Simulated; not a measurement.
# Pb2Sb2CaHg2Yb, PBE: a self-consistent calculation at fixed positions

Program: an electronic-structure code (development build), plane waves with its own PAW datasets. The cell is a stack of two films. It was generated, and needn't be a real material.

## Input

Lengths are in Å, energies in eV and positions fractional. Keys for the starting density, mixing and convergence are left out.

```yaml
crystal:
  lattice:
    - [4.797652, 0.057373, -0.04394]
    - [2.456077, 5.031627, 0.050054]
    - [-0.096862, 0.159106, 10.971113]
  atoms:
    - { symbol: Pb, position: [0.64595, 0.778532, 0.244517] }
    - { symbol: Pb, position: [0.880776, 0.086719, 0.030355] }
    - { symbol: Sb, position: [0.725466, 0.73719, 0.55615] }
    - { symbol: Sb, position: [0.96439, 0.127748, 0.32004] }
    - { symbol: Ca, position: [0.204855, 0.401806, 0.436408] }
    - { symbol: Hg, position: [0.047933, 0.340918, 0.729414] }
    - { symbol: Hg, position: [0.623415, 0.450025, 0.852218] }
    - { symbol: Yb, position: [0.883183, 0.936816, 0.810373] }
kpoints:
  mp_grid: { grid: [4, 4, 2], shift: [0.5, 0.0, 0.5] }
magnetization:
  spin_polarized: false
scf:
  occupations: { method: fermi_dirac }
  lower_state_search: "off"
hamiltonian:
  pseudopotentials: { kind: paw }
  xc: pbe
basis:
  ecutwfc: 420
```

## Result

- Free energy: -80016.7574 eV per cell, -10002.0947 eV per atom (its zero depends on the PAW datasets)
- Energy extrapolated to zero smearing: -80016.6625 eV per cell
- Valence electrons: 132
- k-points at the start of the run: 16
- Spin: not polarised

Electrons near each atom are the smooth valence density's integral over a sphere (radii in Å: Pb 1.40, Sb 1.40, Ca 1.40, Hg 1.40, Yb 1.40). The spheres may overlap, only waves up to 11 Å⁻¹ are summed, and the values aren't ionic charges.

| Atom | Electrons |
|---|---|
| Pb 1 | 11.96 |
| Pb 2 | 12.15 |
| Sb 3 | 13.18 |
| Sb 4 | 13.16 |
| Ca 5 | 8.67 |
| Hg 6 | 18.90 |
| Hg 7 | 18.97 |
| Yb 8 | 22.26 |

Long-wave Fourier components of the smooth valence density, as its integral over the cell times exp(-iG·r), in electrons:

| h k l | d, Å | Re | Im |
|---|---|---|---|
| 0 0 1 | 10.966 | 2.84 | 28.5 |
| 0 0 2 | 5.483 | -30.0 | 28.7 |
| 0 1 0 | 5.000 | 6.41 | -7.34 |
| 0 1 1 | 4.601 | 16.7 | -19.5 |
| 0 1 -1 | 4.500 | 4.30 | 5.85 |
| 1 1 0 | 4.365 | 4.05 | -6.57 |
| 1 0 0 | 4.285 | 30.8 | 40.8 |
| 1 1 -1 | 4.061 | 40.6 | 2.56 |
| 1 1 1 | 4.050 | 24.9 | 10.2 |
| 1 0 -1 | 4.031 | 9.77 | 0.93 |
| 1 0 1 | 3.952 | -12.3 | 25.1 |
| 0 1 2 | 3.750 | 6.40 | 4.61 |
| 0 0 3 | 3.655 | -15.4 | -6.32 |
| 0 1 -2 | 3.642 | -14.6 | 5.08 |

This state isn't known to be the ground state.
